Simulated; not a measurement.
# AgCd2Au, r2SCAN: a self-consistent calculation at fixed positions

Program: an electronic-structure code (development build), plane waves with its own PAW datasets. The cell matches entry 2310024 of the Crystallography Open Database, at 1.012 times its volume per atom.

## Input

Lengths are in Å, energies in eV and positions fractional. Keys for the starting density, mixing and convergence are left out.

```yaml
crystal:
  lattice:
    - [0.0, 3.336058, 3.336058]
    - [3.336058, 0.0, 3.336058]
    - [3.336058, 3.336058, 0.0]
  atoms:
    - { symbol: Ag, position: [0.0, 0.0, 0.0] }
    - { symbol: Cd, position: [0.25, 0.25, 0.25] }
    - { symbol: Cd, position: [0.75, 0.75, 0.75] }
    - { symbol: Au, position: [0.5, 0.5, 0.5] }
kpoints:
  mp_grid: { grid: [5, 5, 5], shift: [0.0, 0.0, 0.0] }
magnetization:
  spin_polarized: false
scf:
  occupations: { method: fermi_dirac }
  lower_state_search: "off"
hamiltonian:
  pseudopotentials: { kind: paw }
  xc: r2scan
basis:
  ecutwfc: 500
```

## Result

- Free energy: -37304.4783 eV per cell, -9326.1196 eV per atom (its zero depends on the PAW datasets)
- Energy extrapolated to zero smearing: -37304.4599 eV per cell
- Valence electrons: 78
- k-points at the start of the run: 10
- Spin: not polarised

Electrons near each atom are the smooth valence density's integral over a sphere (radii in Å: Ag 1.40, Cd 1.40, Au 1.40). The spheres may overlap, only waves up to 11 Å⁻¹ are summed, and the values aren't ionic charges.

| Atom | Electrons |
|---|---|
| Ag 1 | 18.10 |
| Cd 2 | 18.80 |
| Cd 3 | 18.80 |
| Au 4 | 17.90 |

Long-wave Fourier components of the smooth valence density, as the integral over the cell of the density times exp(-iG·r), in electrons:

| h k l | d, Å | Re | Im |
|---|---|---|---|
| 0 0 1 | 3.852 | 0.60 | 0.00 |
| 0 1 0 | 3.852 | 0.60 | 0.00 |
| 1 0 0 | 3.852 | 0.60 | 0.00 |
| 1 1 1 | 3.852 | 0.60 | 0.00 |
| 0 1 1 | 3.336 | -2.38 | 0.00 |
| 1 0 1 | 3.336 | -2.38 | 0.00 |
| 1 1 0 | 3.336 | -2.38 | 0.00 |
| 0 1 -1 | 2.359 | 41.4 | 0.00 |
| 1 0 -1 | 2.359 | 41.4 | 0.00 |
| 1 1 2 | 2.359 | 41.4 | 0.00 |
| 1 2 1 | 2.359 | 41.4 | 0.00 |
| 1 -1 0 | 2.359 | 41.4 | 0.00 |
| 2 1 1 | 2.359 | 41.4 | 0.00 |
| 0 1 2 | 2.012 | 1.34 | 0.00 |

This state isn't known to be the ground state.
